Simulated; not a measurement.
# Ru3Zr3Si3, HSE06: a self-consistent calculation at fixed positions

Program: an electronic-structure code (development build), plane waves with its own PAW datasets. The cell is strained, with displaced atoms. It was generated, and needn't be a real material.

## Input

Lengths are in Å, energies in eV and positions fractional. Keys for the starting density, mixing and convergence are left out.

```yaml
crystal:
  lattice:
    - [3.35032, 5.903927, 0.003251]
    - [-3.432472, 5.951358, 0.008216]
    - [-0.002727, 0.003637, 3.74584]
  atoms:
    - { symbol: Ru, position: [0.235274, 0.751817, 0.01764] }
    - { symbol: Ru, position: [0.749488, 0.983269, 0.996846] }
    - { symbol: Ru, position: [0.013306, 0.247466, 0.007381] }
    - { symbol: Zr, position: [0.573495, 0.41969, 0.473635] }
    - { symbol: Zr, position: [0.409421, 0.031039, 0.461683] }
    - { symbol: Zr, position: [0.004902, 0.573175, 0.505782] }
    - { symbol: Si, position: [0.993508, 0.002357, 0.522455] }
    - { symbol: Si, position: [0.338734, 0.331124, 0.020691] }
    - { symbol: Si, position: [0.670197, 0.662527, 0.010306] }
kpoints:
  mp_grid: { grid: [2, 2, 3], shift: [0, 0, 0] }
magnetization:
  spin_polarized: false
scf:
  occupations: { method: gaussian, width: 0.0166 }
hamiltonian:
  pseudopotentials: { kind: paw }
  xc: hse06
basis:
  ecutwfc: 420
```

## Result

The hybrid ran on the mesh above. Its free energy and density were then corrected to a 3×3×5 mesh, by adding the change that a PBE run showed between the two meshes.

- Free energy: -32116.5661 eV per cell, -3568.5073 eV per atom (its zero depends on the PAW datasets)
- Valence electrons: 96
- k-points at the start of the run: 8
- Spin: not polarised

Electrons near each atom are the smooth valence density's integral over a sphere (radii in Å: Ru 1.40, Zr 1.40, Si 1.40). The spheres may overlap, only waves up to 11 Å⁻¹ are summed, and the values aren't ionic charges.

| Atom | Electrons |
|---|---|
| Ru 1 | 15.23 |
| Ru 2 | 15.29 |
| Ru 3 | 15.25 |
| Zr 4 | 9.98 |
| Zr 5 | 10.04 |
| Zr 6 | 10.00 |
| Si 7 | 3.71 |
| Si 8 | 3.92 |
| Si 9 | 3.65 |

Long-wave Fourier components of the smooth valence density, as its integral over the cell times exp(-iG·r), in electrons:

| h k l | d, Å | Re | Im |
|---|---|---|---|
| 1 1 0 | 5.927 | 3.53 | 2.66 |
| 0 1 0 | 5.923 | 6.50 | -0.92 |
| 1 0 0 | 5.852 | 7.88 | -2.14 |
| 0 0 1 | 3.746 | 14.4 | -4.44 |
| 1 2 0 | 3.435 | -17.8 | 11.8 |
| 2 1 0 | 3.394 | -14.0 | -11.0 |
| 1 -1 0 | 3.391 | -11.2 | 7.22 |
| 1 1 1 | 3.169 | 9.66 | -0.86 |
| 0 1 1 | 3.169 | 12.6 | 2.15 |
| 1 1 -1 | 3.164 | 11.9 | 0.41 |
| 0 1 -1 | 3.163 | 13.2 | 2.66 |
| 1 0 -1 | 3.155 | 14.6 | -2.20 |
| 1 0 1 | 3.154 | 11.0 | 2.14 |
| 2 2 0 | 2.964 | 3.66 | 0.43 |

This state isn't known to be the ground state.
